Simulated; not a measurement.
# Ca4Si2O10, a composed functional: a self-consistent calculation at fixed positions

Program: an electronic-structure code (development build), plane waves with its own PAW datasets. The cell is a known structure type with other elements put in, at an estimated volume. It was generated, and needn't be a real material.

## Input

Lengths are in Å, energies in eV and positions fractional. Keys for the starting density, mixing and convergence are left out.

```yaml
crystal:
  lattice:
    - [0.0, 5.525637, 0.0]
    - [5.523273, -2.762818, 0.0]
    - [2.859192, 0.0, -7.217819]
  atoms:
    - { symbol: Ca, position: [0.631, 0.2594, 0.7804] }
    - { symbol: Ca, position: [0.3716, 0.7406, 0.7196] }
    - { symbol: Ca, position: [0.369, 0.7406, 0.2196] }
    - { symbol: Ca, position: [0.6284, 0.2594, 0.2804] }
    - { symbol: Si, position: [0.0, 0.0, 0.0] }
    - { symbol: Si, position: [0.0, 0.0, 0.5] }
    - { symbol: O, position: [0.029, 0.38, 0.344] }
    - { symbol: O, position: [0.649, 0.62, 0.156] }
    - { symbol: O, position: [0.971, 0.62, 0.656] }
    - { symbol: O, position: [0.351, 0.38, 0.844] }
    - { symbol: O, position: [0.261, 0.836, 0.944] }
    - { symbol: O, position: [0.425, 0.164, 0.556] }
    - { symbol: O, position: [0.739, 0.164, 0.056] }
    - { symbol: O, position: [0.575, 0.836, 0.444] }
    - { symbol: O, position: [0.805, 0.0, 0.75] }
    - { symbol: O, position: [0.195, 0.0, 0.25] }
kpoints:
  mp_grid: { grid: [4, 4, 3], shift: [0.0, 0.5, 0.0] }
magnetization:
  spin_polarized: false
scf:
  occupations: { method: fermi_dirac }
  lower_state_search: "off"
hamiltonian:
  pseudopotentials: { kind: paw }
  xc: { exchange: r2scan, correlation: pbe }
basis:
  ecutwfc: 500
```

## Result

- Free energy: -14248.2047 eV per cell, -890.5128 eV per atom (its zero depends on the PAW datasets)
- Energy extrapolated to zero smearing: -14247.9060 eV per cell
- Valence electrons: 108
- k-points at the start of the run: 16
- Spin: not polarised

Electrons near each atom are the smooth valence density's integral over a sphere (radii in Å: Ca 1.40, Si 1.40, O 0.95). The spheres may overlap, only waves up to 11 Å⁻¹ are summed, and the values aren't ionic charges.

| Atom | Electrons |
|---|---|
| Ca 1 | 9.03 |
| Ca 2 | 9.03 |
| Ca 3 | 9.03 |
| Ca 4 | 9.03 |
| Si 5 | 2.75 |
| Si 6 | 2.75 |
| O 7 | 5.57 |
| O 8 | 5.57 |
| O 9 | 5.57 |
| O 10 | 5.57 |
| O 11 | 5.57 |
| O 12 | 5.57 |
| O 13 | 5.57 |
| O 14 | 5.57 |
| O 15 | 5.55 |
| O 16 | 5.55 |

Long-wave Fourier components of the smooth valence density, as its integral over the cell times exp(-iG·r), in electrons:

| h k l | d, Å | Re | Im |
|---|---|---|---|
| 0 1 0 | 5.135 | 8.86 | 0.00 |
| 1 -1 0 | 4.866 | -19.4 | 0.00 |
| 1 0 0 | 4.866 | -19.4 | 0.00 |
| 1 0 1 | 4.407 | -0.36 | 0.00 |
| 1 -1 -1 | 4.407 | 0.36 | 0.00 |
| 1 -1 1 | 3.743 | 1.78 | 0.00 |
| 1 0 -1 | 3.743 | -1.78 | 0.00 |
| 0 1 2 | 3.652 | 18.7 | 0.00 |
| 0 0 2 | 3.609 | -24.0 | 0.00 |
| 1 0 2 | 3.176 | 10.9 | 0.00 |
| 1 -1 -2 | 3.176 | 10.9 | 0.00 |
| 1 1 1 | 3.050 | -1.94 | 0.00 |
| 1 -2 -1 | 3.050 | 1.94 | 0.00 |
| 1 1 0 | 2.910 | 12.5 | 0.00 |

This state isn't known to be the ground state.
